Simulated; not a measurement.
# Au9La2, r2SCAN: a self-consistent calculation at fixed positions

Program: an electronic-structure code (development build), plane waves with its own PAW datasets. The cell is a crystal's, with a point defect. It was generated, and needn't be a real material.

## Input

Lengths are in Å, energies in eV and positions fractional. Keys for the starting density, mixing and convergence are left out.

```yaml
crystal:
  lattice:
    - [5.582364, -0.032085, 0.060872]
    - [-2.818968, 4.93656, -0.089039]
    - [-2.703405, 1.548341, 9.158753]
  atoms:
    - { symbol: Au, position: [0.632652, 0.401422, 0.25257] }
    - { symbol: Au, position: [0.592166, 0.924046, 0.271885] }
    - { symbol: Au, position: [0.02316, 0.419505, 0.262924] }
    - { symbol: Au, position: [0.410718, 0.591299, 0.755546] }
    - { symbol: Au, position: [0.957161, 0.577742, 0.765713] }
    - { symbol: Au, position: [0.400651, 0.04635, 0.750545] }
    - { symbol: Au, position: [0.348636, 0.665727, 0.00283] }
    - { symbol: Au, position: [0.652703, 0.379485, 0.993814] }
    - { symbol: Au, position: [0.481666, 0.457208, 0.497438] }
    - { symbol: La, position: [0.119799, 0.869705, 0.408495] }
    - { symbol: La, position: [0.848222, 0.084673, 0.581316] }
kpoints:
  mp_grid: { grid: [4, 4, 2], shift: [0.0, 0.5, 0.0] }
magnetization:
  spin_polarized: false
scf:
  occupations: { method: fermi_dirac, width: 0.097 }
  lower_state_search: "off"
hamiltonian:
  pseudopotentials: { kind: paw }
  xc: r2scan
basis:
  ecutwfc: 500
```

## Result

- Free energy: -131000.0271 eV per cell, -11909.0934 eV per atom (its zero depends on the PAW datasets)
- Energy extrapolated to zero smearing: -130999.9559 eV per cell
- Valence electrons: 193
- k-points at the start of the run: 16
- Spin: not polarised

Electrons near each atom are the smooth valence density's integral over a sphere (radii in Å: Au 1.40, La 1.40). The spheres may overlap, only waves up to 11 Å⁻¹ are summed, and the values aren't ionic charges.

| Atom | Electrons |
|---|---|
| Au 1 | 18.57 |
| Au 2 | 18.02 |
| Au 3 | 18.50 |
| Au 4 | 18.06 |
| Au 5 | 18.02 |
| Au 6 | 17.99 |
| Au 7 | 17.82 |
| Au 8 | 17.88 |
| Au 9 | 17.91 |
| La 10 | 8.23 |
| La 11 | 8.19 |

Long-wave Fourier components of the smooth valence density, as its integral over the cell times exp(-iG·r), in electrons:

| h k l | d, Å | Re | Im |
|---|---|---|---|
| 0 0 1 | 9.205 | -0.22 | -0.29 |
| 0 1 0 | 4.863 | -47.9 | 2.08 |
| 1 -1 -1 | 4.779 | -33.3 | -5.96 |
| 1 0 0 | 4.765 | -43.1 | 3.73 |
| 1 -1 0 | 4.643 | -24.7 | -4.96 |
| 0 0 2 | 4.603 | -38.2 | 12.9 |
| 0 1 1 | 4.600 | -30.7 | 7.37 |
| 1 0 -1 | 4.551 | -32.6 | 3.35 |
| 0 1 -1 | 4.051 | 0.97 | 5.19 |
| 1 0 1 | 3.971 | 16.1 | -3.33 |
| 1 -1 -2 | 3.928 | 27.0 | 4.37 |
| 1 -1 1 | 3.712 | -11.0 | 1.77 |
| 0 1 2 | 3.631 | -11.1 | -5.97 |
| 1 0 -2 | 3.624 | -12.8 | -5.04 |

This state isn't known to be the ground state.
